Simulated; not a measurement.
# FeMg11S12, r2SCAN: a self-consistent calculation at fixed positions

Program: an electronic-structure code (development build), plane waves with its own PAW datasets. The cell is a crystal's, with a point defect. It was generated, and needn't be a real material.

## Input

Lengths are in Å, energies in eV and positions fractional. Keys for the starting density, mixing and convergence are left out.

```yaml
crystal:
  lattice:
    - [0.0, 5.20559351, 5.20559351]
    - [5.20559351, 0.0, 5.20559351]
    - [7.80839026, 7.80839026, 0.0]
  atoms:
    - { symbol: Fe, position: [0.0, 0.0, 0.0], spin: -2.0 }
    - { symbol: Mg, position: [0.0, 0.0, 0.333333333] }
    - { symbol: Mg, position: [0.0, 0.0, 0.666666667] }
    - { symbol: Mg, position: [0.0, 0.5, 0.0] }
    - { symbol: Mg, position: [0.0, 0.5, 0.333333333] }
    - { symbol: Mg, position: [0.0, 0.5, 0.666666667] }
    - { symbol: Mg, position: [0.5, 0.0, 0.0] }
    - { symbol: Mg, position: [0.5, 0.0, 0.333333333] }
    - { symbol: Mg, position: [0.5, 0.0, 0.666666667] }
    - { symbol: Mg, position: [0.5, 0.5, 0.0] }
    - { symbol: Mg, position: [0.5, 0.5, 0.333333333] }
    - { symbol: Mg, position: [0.5, 0.5, 0.666666667] }
    - { symbol: S, position: [0.25, 0.25, 0.166666667] }
    - { symbol: S, position: [0.25, 0.25, 0.5] }
    - { symbol: S, position: [0.25, 0.25, 0.833333333] }
    - { symbol: S, position: [0.25, 0.75, 0.166666667] }
    - { symbol: S, position: [0.25, 0.75, 0.5] }
    - { symbol: S, position: [0.25, 0.75, 0.833333333] }
    - { symbol: S, position: [0.75, 0.25, 0.166666667] }
    - { symbol: S, position: [0.75, 0.25, 0.5] }
    - { symbol: S, position: [0.75, 0.25, 0.833333333] }
    - { symbol: S, position: [0.75, 0.75, 0.166666667] }
    - { symbol: S, position: [0.75, 0.75, 0.5] }
    - { symbol: S, position: [0.75, 0.75, 0.833333333] }
kpoints:
  mp_grid: { grid: [3, 3, 2], shift: [0.5, 0.5, 0.0] }
magnetization:
  spin_polarized: true
scf:
  occupations: { method: fermi_dirac }
  lower_state_search: "off"
hamiltonian:
  pseudopotentials: { kind: paw }
  xc: r2scan
basis:
  ecutwfc: 500
total_charge: 1
```

## Result

- Free energy: -36590.7442 eV per cell, -1524.6143 eV per atom (its zero depends on the PAW datasets)
- Valence electrons: 197
- Spin: collinear
- Total spin moment of the cell: about -5.0 μB

Electrons near each atom are the smooth valence density's integral over a sphere (radii in Å: Fe 1.40, Mg 1.40, S 1.32). The spheres may overlap, only waves up to 11 Å⁻¹ are summed, and the values aren't ionic charges. The spin moments are the program's own, from other spheres that don't overlap.

| Atom | Electrons | Spin moment, μB |
|---|---|---|
| Fe 1 | 14.81 | -3.92 |
| Mg 2 | 8.94 | 0.00 |
| Mg 3 | 8.94 | 0.00 |
| Mg 4 | 8.94 | 0.00 |
| Mg 5 | 8.94 | 0.00 |
| Mg 6 | 8.94 | 0.00 |
| Mg 7 | 8.94 | 0.00 |
| Mg 8 | 8.94 | 0.00 |
| Mg 9 | 8.94 | 0.00 |
| Mg 10 | 8.94 | 0.00 |
| Mg 11 | 8.93 | -0.02 |
| Mg 12 | 8.93 | -0.02 |
| S 13 | 5.47 | -0.01 |
| S 14 | 5.47 | -0.01 |
| S 15 | 5.44 | -0.10 |
| S 16 | 5.44 | -0.10 |
| S 17 | 5.47 | -0.02 |
| S 18 | 5.44 | -0.10 |
| S 19 | 5.44 | -0.10 |
| S 20 | 5.47 | -0.02 |
| S 21 | 5.44 | -0.10 |
| S 22 | 5.44 | -0.10 |
| S 23 | 5.47 | -0.01 |
| S 24 | 5.47 | -0.01 |

Long-wave Fourier components of the smooth valence density, as its integral over the cell times exp(-iG·r), in electrons:

| h k l | d, Å | Re | Im |
|---|---|---|---|
| 0 0 1 | 9.016 | 5.66 | 0.00 |
| 1 1 1 | 6.375 | 5.50 | 0.00 |
| 1 0 0 | 6.011 | 5.48 | 0.00 |
| 0 1 0 | 6.011 | 5.48 | 0.00 |
| 1 0 1 | 6.011 | 5.39 | 0.00 |
| 0 1 1 | 6.011 | 5.39 | 0.00 |
| 1 1 0 | 5.206 | 5.17 | 0.00 |
| 1 1 2 | 5.206 | 5.36 | 0.00 |
| 0 0 2 | 4.508 | 5.29 | 0.00 |
| 0 1 -1 | 4.374 | 5.10 | 0.00 |
| 1 0 -1 | 4.374 | 5.10 | 0.00 |
| 1 0 2 | 4.374 | 4.91 | 0.00 |
| 0 1 2 | 4.374 | 4.91 | 0.00 |
| 1 -1 0 | 3.681 | 4.70 | 0.00 |

This state isn't known to be the ground state.
